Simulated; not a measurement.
# Zn8Yb8, PBE: a self-consistent calculation at fixed positions

Program: an electronic-structure code (development build), plane waves with its own PAW datasets. The cell is a crystal's, with a point defect. It was generated, and needn't be a real material.

## Input

Lengths are in Å, energies in eV and positions fractional. Keys for the starting density, mixing and convergence are left out.

```yaml
crystal:
  lattice:
    - [7.169066, 3.764513, 0.106554]
    - [0.037299, 7.560983, 3.718004]
    - [0.085279, 0.04255, 7.350907]
  atoms:
    - { symbol: Zn, position: [0.250948, 0.121811, 0.186202] }
    - { symbol: Zn, position: [0.253037, 0.123818, 0.681447] }
    - { symbol: Zn, position: [0.250915, 0.6179, 0.440746] }
    - { symbol: Zn, position: [0.248611, 0.626217, 0.937342] }
    - { symbol: Zn, position: [0.741924, 0.375559, 0.057254] }
    - { symbol: Yb, position: [0.745017, 0.372349, 0.566623] }
    - { symbol: Zn, position: [0.753608, 0.872734, 0.310763] }
    - { symbol: Zn, position: [0.746775, 0.878961, 0.80265] }
    - { symbol: Yb, position: [0.997065, 0.007616, 0.989389] }
    - { symbol: Yb, position: [0.005605, 0.997551, 0.504789] }
    - { symbol: Yb, position: [0.99505, 0.502122, 0.253741] }
    - { symbol: Zn, position: [0.99744, 0.501535, 0.755961] }
    - { symbol: Yb, position: [0.496901, 0.252109, 0.378941] }
    - { symbol: Yb, position: [0.493204, 0.251814, 0.879234] }
    - { symbol: Yb, position: [0.499665, 0.751485, 0.122498] }
    - { symbol: Yb, position: [0.503563, 0.746283, 0.615113] }
kpoints:
  mp_grid: { grid: [3, 3, 3], shift: [0.5, 0.5, 0.5] }
magnetization:
  spin_polarized: false
scf:
  occupations: { method: fermi_dirac }
  lower_state_search: "off"
hamiltonian:
  pseudopotentials: { kind: paw }
  xc: pbe
basis:
  ecutwfc: 420
```

## Result

- Free energy: -136914.8793 eV per cell, -8557.1800 eV per atom (its zero depends on the PAW datasets)
- Energy extrapolated to zero smearing: -136914.4828 eV per cell
- Valence electrons: 288
- k-points at the start of the run: 14
- Spin: not polarised

Electrons near each atom are the smooth valence density's integral over a sphere (radii in Å: Zn 1.40, Yb 1.40). The spheres may overlap, only waves up to 11 Å⁻¹ are summed, and the values aren't ionic charges.

| Atom | Electrons |
|---|---|
| Zn 1 | 11.09 |
| Zn 2 | 11.09 |
| Zn 3 | 11.09 |
| Zn 4 | 11.08 |
| Zn 5 | 11.08 |
| Yb 6 | 22.18 |
| Zn 7 | 11.08 |
| Zn 8 | 11.07 |
| Yb 9 | 22.04 |
| Yb 10 | 22.03 |
| Yb 11 | 22.02 |
| Zn 12 | 10.92 |
| Yb 13 | 22.04 |
| Yb 14 | 22.03 |
| Yb 15 | 22.04 |
| Yb 16 | 22.03 |

Long-wave Fourier components of the smooth valence density, as its integral over the cell times exp(-iG·r), in electrons:

| h k l | d, Å | Re | Im |
|---|---|---|---|
| 1 0 0 | 7.170 | -12.4 | 10.5 |
| 0 1 0 | 6.678 | 2.52 | -8.35 |
| 1 1 0 | 6.669 | 18.4 | -7.65 |
| 0 0 1 | 6.441 | -11.3 | -4.15 |
| 0 1 1 | 6.436 | 11.5 | 14.2 |
| 1 1 1 | 5.505 | -4.58 | 21.7 |
| 1 0 -1 | 5.364 | 5.03 | -0.82 |
| 1 0 1 | 4.370 | -3.47 | -15.8 |
| 1 -1 -1 | 4.296 | 2.22 | -1.36 |
| 1 2 1 | 4.135 | 7.01 | -12.9 |
| 1 1 -1 | 4.076 | -7.42 | -8.65 |
| 1 -1 0 | 4.040 | 5.39 | -7.97 |
| 2 1 0 | 4.034 | 16.7 | 6.42 |
| 0 1 -1 | 3.809 | 2.17 | -3.56 |

This state isn't known to be the ground state.
